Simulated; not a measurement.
# Ru3Zr3Si3, PBE: a self-consistent calculation at fixed positions

Program: an electronic-structure code (development build), plane waves with its own PAW datasets. The cell is strained, with displaced atoms. It was generated, and needn't be a real material.

## Input

Lengths are in Å, energies in eV and positions fractional. Keys for the starting density, mixing and convergence are left out.

```yaml
crystal:
  lattice:
    - [3.404959, 5.795669, -0.16368]
    - [-3.203105, 5.679129, -0.163379]
    - [-0.000166, -0.103731, 3.564089]
  atoms:
    - { symbol: Ru, position: [0.279584, 0.691375, 0.022191] }
    - { symbol: Ru, position: [0.718701, 0.00976, 0.000691] }
    - { symbol: Ru, position: [8.0e-05, 0.272933, 0.971606] }
    - { symbol: Zr, position: [0.589389, 0.4113, 0.563444] }
    - { symbol: Zr, position: [0.434484, 0.996845, 0.505543] }
    - { symbol: Zr, position: [0.99329, 0.614694, 0.495791] }
    - { symbol: Si, position: [0.985233, 0.023048, 0.477167] }
    - { symbol: Si, position: [0.298126, 0.34757, 0.995025] }
    - { symbol: Si, position: [0.659803, 0.676735, 0.010774] }
kpoints:
  mp_grid: { grid: [3, 3, 5], shift: [0.0, 0.5, 0.0] }
magnetization:
  spin_polarized: false
scf:
  occupations: { method: fermi_dirac }
  lower_state_search: "off"
hamiltonian:
  pseudopotentials: { kind: paw }
  xc: pbe
basis:
  ecutwfc: 420
```

## Result

- Free energy: -32099.7854 eV per cell, -3566.6428 eV per atom (its zero depends on the PAW datasets)
- Energy extrapolated to zero smearing: -32099.6729 eV per cell
- Valence electrons: 96
- k-points at the start of the run: 23
- Spin: not polarised

Electrons near each atom are the smooth valence density's integral over a sphere (radii in Å: Ru 1.40, Zr 1.40, Si 1.40). The spheres may overlap, only waves up to 11 Å⁻¹ are summed, and the values aren't ionic charges.

| Atom | Electrons |
|---|---|
| Ru 1 | 15.57 |
| Ru 2 | 15.56 |
| Ru 3 | 15.53 |
| Zr 4 | 10.41 |
| Zr 5 | 10.40 |
| Zr 6 | 10.37 |
| Si 7 | 3.87 |
| Si 8 | 4.44 |
| Si 9 | 4.16 |

Long-wave Fourier components of the smooth valence density, as its integral over the cell times exp(-iG·r), in electrons:

| h k l | d, Å | Re | Im |
|---|---|---|---|
| 1 0 0 | 5.811 | 1.58 | 1.60 |
| 1 1 0 | 5.728 | 2.67 | 4.18 |
| 0 1 0 | 5.637 | 0.88 | -0.36 |
| 0 0 1 | 3.560 | 13.9 | 2.95 |
| 2 1 0 | 3.357 | -13.9 | -11.5 |
| 1 -1 0 | 3.303 | -17.0 | 14.1 |
| 1 2 0 | 3.256 | -22.5 | 9.19 |
| 1 1 -1 | 3.104 | 6.90 | 0.13 |
| 1 0 -1 | 3.074 | 10.4 | -0.54 |
| 0 1 -1 | 3.051 | 1.28 | -0.37 |
| 1 0 1 | 2.998 | 5.67 | -1.46 |
| 0 1 1 | 2.970 | 10.1 | -3.54 |
| 1 1 1 | 2.948 | 10.9 | 1.23 |
| 2 0 0 | 2.906 | 3.68 | -0.87 |

This state isn't known to be the ground state.
